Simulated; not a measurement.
# Sr6N4Ge4, PBE: a self-consistent calculation at fixed positions

Program: an electronic-structure code (development build), plane waves with its own PAW datasets. The cell is a known structure type with other elements put in, then strained and with its atoms displaced. It was generated, and needn't be a real material.

## Input

Lengths are in Å, energies in eV and positions fractional. Keys for the starting density, mixing and convergence are left out.

```yaml
crystal:
  lattice:
    - [9.458932, -0.024738, -0.026802]
    - [-0.010406, 3.987426, -0.015414]
    - [-4.007649, -0.024972, 9.094513]
  atoms:
    - { symbol: Sr, position: [0.032187, 0.210456, 0.184061] }
    - { symbol: Sr, position: [0.981007, 0.717273, 0.826815] }
    - { symbol: "N", position: [0.072238, 0.214513, 0.672748] }
    - { symbol: "N", position: [0.928398, 0.731257, 0.323814] }
    - { symbol: "N", position: [0.182832, 0.217058, 0.997273] }
    - { symbol: "N", position: [0.812041, 0.710972, 0.004506] }
    - { symbol: Ge, position: [0.246585, 0.234014, 0.835704] }
    - { symbol: Ge, position: [0.739822, 0.799093, 0.141255] }
    - { symbol: Ge, position: [0.428312, 0.267554, 0.455399] }
    - { symbol: Ge, position: [0.566728, 0.746899, 0.554847] }
    - { symbol: Sr, position: [0.595015, 0.271858, 0.844933] }
    - { symbol: Sr, position: [0.389312, 0.750528, 0.160446] }
    - { symbol: Sr, position: [0.805104, 0.23492, 0.445109] }
    - { symbol: Sr, position: [0.200432, 0.757318, 0.563233] }
kpoints:
  mp_grid: { grid: [2, 5, 2], shift: [0.5, 0.5, 0.5] }
magnetization:
  spin_polarized: false
scf:
  occupations: { method: fermi_dirac }
  lower_state_search: "off"
hamiltonian:
  pseudopotentials: { kind: paw }
  xc: pbe
basis:
  ecutwfc: 420
```

## Result

- Free energy: -39988.9425 eV per cell, -2856.3530 eV per atom (its zero depends on the PAW datasets)
- Energy extrapolated to zero smearing: -39988.8870 eV per cell
- Valence electrons: 136
- k-points at the start of the run: 10
- Spin: not polarised

Electrons near each atom are the smooth valence density's integral over a sphere (radii in Å: Sr 1.40, N 1.02, Ge 1.40). The spheres may overlap, only waves up to 11 Å⁻¹ are summed, and the values aren't ionic charges.

| Atom | Electrons |
|---|---|
| Sr 1 | 8.04 |
| Sr 2 | 8.06 |
| N 3 | 4.84 |
| N 4 | 4.66 |
| N 5 | 4.70 |
| N 6 | 4.79 |
| Ge 7 | 13.60 |
| Ge 8 | 13.50 |
| Ge 9 | 13.06 |
| Ge 10 | 13.05 |
| Sr 11 | 8.00 |
| Sr 12 | 8.00 |
| Sr 13 | 8.04 |
| Sr 14 | 8.06 |

Long-wave Fourier components of the smooth valence density, as its integral over the cell times exp(-iG·r), in electrons:

| h k l | d, Å | Re | Im |
|---|---|---|---|
| 0 0 1 | 9.083 | -4.02 | 1.83 |
| 1 0 0 | 8.645 | -2.97 | -1.89 |
| 1 0 -1 | 8.121 | 0.04 | 2.01 |
| 1 0 1 | 5.282 | 31.9 | 1.12 |
| 1 0 -2 | 4.927 | -26.1 | 1.75 |
| 2 0 -1 | 4.716 | -40.0 | -3.11 |
| 0 0 2 | 4.542 | 11.1 | -2.30 |
| 2 0 0 | 4.322 | -2.82 | -1.96 |
| 2 0 -2 | 4.060 | 8.09 | -0.40 |
| 0 1 0 | 3.987 | 3.66 | -0.23 |
| 0 1 -1 | 3.662 | -10.3 | 4.59 |
| 0 1 1 | 3.641 | 15.1 | -1.68 |
| 1 -1 0 | 3.632 | 27.4 | 0.64 |
| 1 1 0 | 3.610 | -22.4 | -1.14 |

This state isn't known to be the ground state.
